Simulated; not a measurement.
# CuC2N2S2, r2SCAN +U: a self-consistent calculation at fixed positions

Program: an electronic-structure code (development build), plane waves with its own PAW datasets. The cell matches entry 1559345 of the Crystallography Open Database, at 1.019 times its volume per atom.

## Input

Lengths are in Å, energies in eV and positions fractional. Keys for the starting density, mixing and convergence are left out.

```yaml
crystal:
  lattice:
    - [3.94037507, 0.0, 0.0]
    - [-2.26950212, 5.21958119, 0.0]
    - [0.52449987, 1.11197997, 5.98045567]
  atoms:
    - { symbol: Cu, position: [0.0, 0.0, 0.0] }
    - { symbol: C, position: [0.73998, 0.51547, 0.78756] }
    - { symbol: C, position: [0.26002, 0.48453, 0.21244] }
    - { symbol: "N", position: [0.12878, 0.28463, 0.15861] }
    - { symbol: "N", position: [0.87122, 0.71537, 0.84139] }
    - { symbol: S, position: [0.54961, 0.22294, 0.71543] }
    - { symbol: S, position: [0.45039, 0.77706, 0.28457] }
kpoints:
  mp_grid: { grid: [5, 4, 3], shift: [0.5, 0.0, 0.5] }
magnetization:
  spin_polarized: true
scf:
  occupations: { method: methfessel_paxton, width: 0.161 }
hamiltonian:
  pseudopotentials: { kind: paw }
  xc: r2scan
  hubbard:
    projectors: all-electron-ortho-atomic
    sites: [{ species: Cu, l: d, u_eff: 3.06 }]
basis:
  ecutwfc: 500
```

## Result

- Free energy: -9713.5535 eV per cell, -1387.6505 eV per atom (its zero depends on the PAW datasets)
- Energy extrapolated to zero smearing: -9713.5536 eV per cell
- Valence electrons: 49
- k-points at the start of the run: 31
- Spin: collinear
- Total spin moment of the cell: about 1.0 μB

Electrons near each atom are the smooth valence density's integral over a sphere (radii in Å: Cu 1.40, C 1.06, N 1.02, S 1.32). The spheres may overlap, only waves up to 11 Å⁻¹ are summed, and the values aren't ionic charges. The spin moments are the program's own, from other spheres that don't overlap.

| Atom | Electrons | Spin moment, μB |
|---|---|---|
| Cu 1 | 18.74 | 0.56 |
| C 2 | 4.85 | 0.00 |
| C 3 | 4.85 | 0.00 |
| N 4 | 5.42 | 0.05 |
| N 5 | 5.42 | 0.05 |
| S 6 | 5.59 | 0.05 |
| S 7 | 5.59 | 0.05 |

Eigenvalues of the Hubbard occupation matrices (spin up; spin down):

- Cu 1 3d: 0.98 0.99 0.99 0.99 1.00; 0.50 0.99 0.99 0.99 1.00

Long-wave Fourier components of the smooth valence density, as the integral over the cell of the density times exp(-iG·r), in electrons:

| h k l | d, Å | Re | Im |
|---|---|---|---|
| 0 0 1 | 5.981 | 21.9 | 0.00 |
| 0 1 0 | 5.132 | 10.3 | 0.00 |
| 0 1 1 | 4.303 | 14.1 | 0.00 |
| 1 -1 0 | 3.751 | 17.8 | 0.00 |
| 0 1 -1 | 3.584 | 13.5 | 0.00 |
| 1 0 0 | 3.571 | 14.1 | 0.00 |
| 1 0 1 | 3.296 | 7.99 | 0.00 |
| 1 -1 1 | 3.217 | 32.0 | 0.00 |
| 1 -1 -1 | 3.140 | 3.47 | 0.00 |
| 0 0 2 | 2.990 | 3.22 | 0.00 |
| 1 0 -1 | 2.879 | 27.0 | 0.00 |
| 0 1 2 | 2.817 | 9.78 | 0.00 |
| 1 -2 0 | 2.676 | 10.4 | 0.00 |
| 0 2 0 | 2.566 | 7.82 | 0.00 |

This state isn't known to be the ground state.
